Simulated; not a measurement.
# Cl6K2MnC, PBE: a self-consistent calculation at fixed positions

Program: an electronic-structure code (development build), plane waves with its own PAW datasets. The cell is a crystal's, with a point defect. It was generated, and needn't be a real material.

## Input

Lengths are in Å, energies in eV and positions fractional. Keys for the starting density, mixing and convergence are left out.

```yaml
crystal:
  lattice:
    - [0.055542, 4.827151, 4.978122]
    - [4.912326, 0.049707, 4.983957]
    - [4.993962, 4.914621, -0.031929]
  atoms:
    - { symbol: Cl, position: [0.744193, 0.236366, 0.259408] }
    - { symbol: Cl, position: [0.248576, 0.774026, 0.228501] }
    - { symbol: Cl, position: [0.231363, 0.773885, 0.767063] }
    - { symbol: Cl, position: [0.763276, 0.209637, 0.753079] }
    - { symbol: Cl, position: [0.266913, 0.262848, 0.77268] }
    - { symbol: Cl, position: [0.745252, 0.787444, 0.201418] }
    - { symbol: K, position: [0.226845, 0.270221, 0.249507] }
    - { symbol: K, position: [0.713052, 0.769558, 0.75969] }
    - { symbol: Mn, position: [0.995252, 0.034187, 0.987132], spin: 4.5 }
    - { symbol: C, position: [0.488035, 0.453609, 0.59411] }
kpoints:
  mp_grid: { grid: [3, 3, 3], shift: [0.5, 0.5, 0.5] }
magnetization:
  spin_polarized: true
scf:
  occupations: { method: fermi_dirac }
hamiltonian:
  pseudopotentials: { kind: paw }
  xc: pbe
total_charge: 2
basis:
  ecutwfc: 420
```

## Result

- Free energy: -13715.5557 eV per cell, -1371.5556 eV per atom (its zero depends on the PAW datasets)
- Energy extrapolated to zero smearing: -13715.4965 eV per cell
- Valence electrons: 77
- k-points at the start of the run: 14
- Spin: collinear
- Total spin moment of the cell: about 3.1 μB

Electrons near each atom are the smooth valence density's integral over a sphere (radii in Å: Cl 1.28, K 1.40, Mn 1.40, C 1.06). The spheres may overlap, only waves up to 11 Å⁻¹ are summed, and the values aren't ionic charges. The spin moments are the program's own, from other spheres that don't overlap.

| Atom | Electrons | Spin moment, μB |
|---|---|---|
| Cl 1 | 6.06 | -0.05 |
| Cl 2 | 6.02 | -0.12 |
| Cl 3 | 6.07 | -0.03 |
| Cl 4 | 6.13 | -0.01 |
| Cl 5 | 6.11 | -0.01 |
| Cl 6 | 6.00 | -0.20 |
| K 7 | 7.77 | 0.00 |
| K 8 | 7.77 | 0.00 |
| Mn 9 | 14.11 | 3.25 |
| C 10 | 2.92 | 0.07 |

Long-wave Fourier components of the smooth valence density, as its integral over the cell times exp(-iG·r), in electrons:

| h k l | d, Å | Re | Im |
|---|---|---|---|
| 0 0 1 | 5.761 | 14.6 | 2.83 |
| 1 1 1 | 5.712 | 7.93 | -0.48 |
| 0 1 0 | 5.633 | 14.2 | -3.54 |
| 1 0 0 | 5.624 | 9.45 | 0.10 |
| 1 1 0 | 4.997 | 12.2 | 0.63 |
| 0 1 1 | 4.924 | 12.1 | 1.15 |
| 1 0 1 | 4.845 | 11.7 | -2.12 |
| 1 0 -1 | 3.516 | 15.8 | 2.28 |
| 1 1 2 | 3.503 | 15.1 | -2.27 |
| 1 2 1 | 3.498 | 16.0 | -0.55 |
| 0 1 -1 | 3.491 | 16.0 | -0.11 |
| 2 1 1 | 3.465 | 16.3 | 2.60 |
| 1 -1 0 | 3.406 | 15.5 | 6.36 |
| 1 1 -1 | 3.019 | 7.60 | -3.98 |

This state isn't known to be the ground state.
